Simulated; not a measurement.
# Pb2Se2, PBE: a self-consistent calculation at fixed positions

Program: an electronic-structure code (development build), plane waves with its own PAW datasets. The cell is a known structure type with other elements put in, at an estimated volume. It was generated, and needn't be a real material.

## Input

Lengths are in Å, energies in eV and positions fractional. Keys for the starting density, mixing and convergence are left out.

```yaml
crystal:
  lattice:
    - [3.037964, 2.996121, 0.0]
    - [3.037964, -2.996121, 0.0]
    - [1.115849, 0.0, -12.097398]
  atoms:
    - { symbol: Pb, position: [0.7756, 0.7756, 0.36362] }
    - { symbol: Pb, position: [0.2244, 0.2244, 0.63638] }
    - { symbol: Se, position: [0.2684, 0.2684, 0.4014] }
    - { symbol: Se, position: [0.7316, 0.7316, 0.5986] }
kpoints:
  mp_grid: { grid: [4, 4, 2], shift: [0.5, 0.5, 0.5] }
magnetization:
  spin_polarized: false
scf:
  occupations: { method: fermi_dirac }
  lower_state_search: "off"
hamiltonian:
  pseudopotentials: { kind: paw }
  xc: pbe
basis:
  ecutwfc: 420
```

## Result

- Free energy: -34752.7709 eV per cell, -8688.1927 eV per atom (its zero depends on the PAW datasets)
- Energy extrapolated to zero smearing: -34752.7706 eV per cell
- Valence electrons: 60
- k-points at the start of the run: 10
- Spin: not polarised

Electrons near each atom are the smooth valence density's integral over a sphere (radii in Å: Pb 1.40, Se 1.40). The spheres may overlap, only waves up to 11 Å⁻¹ are summed, and the values aren't ionic charges.

| Atom | Electrons |
|---|---|
| Pb 1 | 11.88 |
| Pb 2 | 11.88 |
| Se 3 | 15.00 |
| Se 4 | 15.00 |

Long-wave Fourier components of the smooth valence density, as its integral over the cell times exp(-iG·r), in electrons:

| h k l | d, Å | Re | Im |
|---|---|---|---|
| 0 0 1 | 12.097 | -42.9 | 0.00 |
| 0 0 2 | 6.049 | 6.10 | 0.00 |
| 0 1 0 | 4.258 | 0.13 | 0.00 |
| 1 0 0 | 4.258 | 0.13 | 0.00 |
| 0 1 1 | 4.100 | -0.12 | 0.00 |
| 1 0 1 | 4.100 | -0.12 | 0.00 |
| 0 0 3 | 4.032 | 23.4 | 0.00 |
| 0 1 -1 | 3.937 | 1.05 | 0.00 |
| 1 0 -1 | 3.937 | 1.05 | 0.00 |
| 0 1 2 | 3.593 | 4.33 | 0.00 |
| 1 0 2 | 3.593 | 4.33 | 0.00 |
| 0 1 -2 | 3.380 | -7.01 | 0.00 |
| 1 0 -2 | 3.380 | -7.01 | 0.00 |
| 0 1 3 | 3.027 | -11.6 | 0.00 |

This state isn't known to be the ground state.
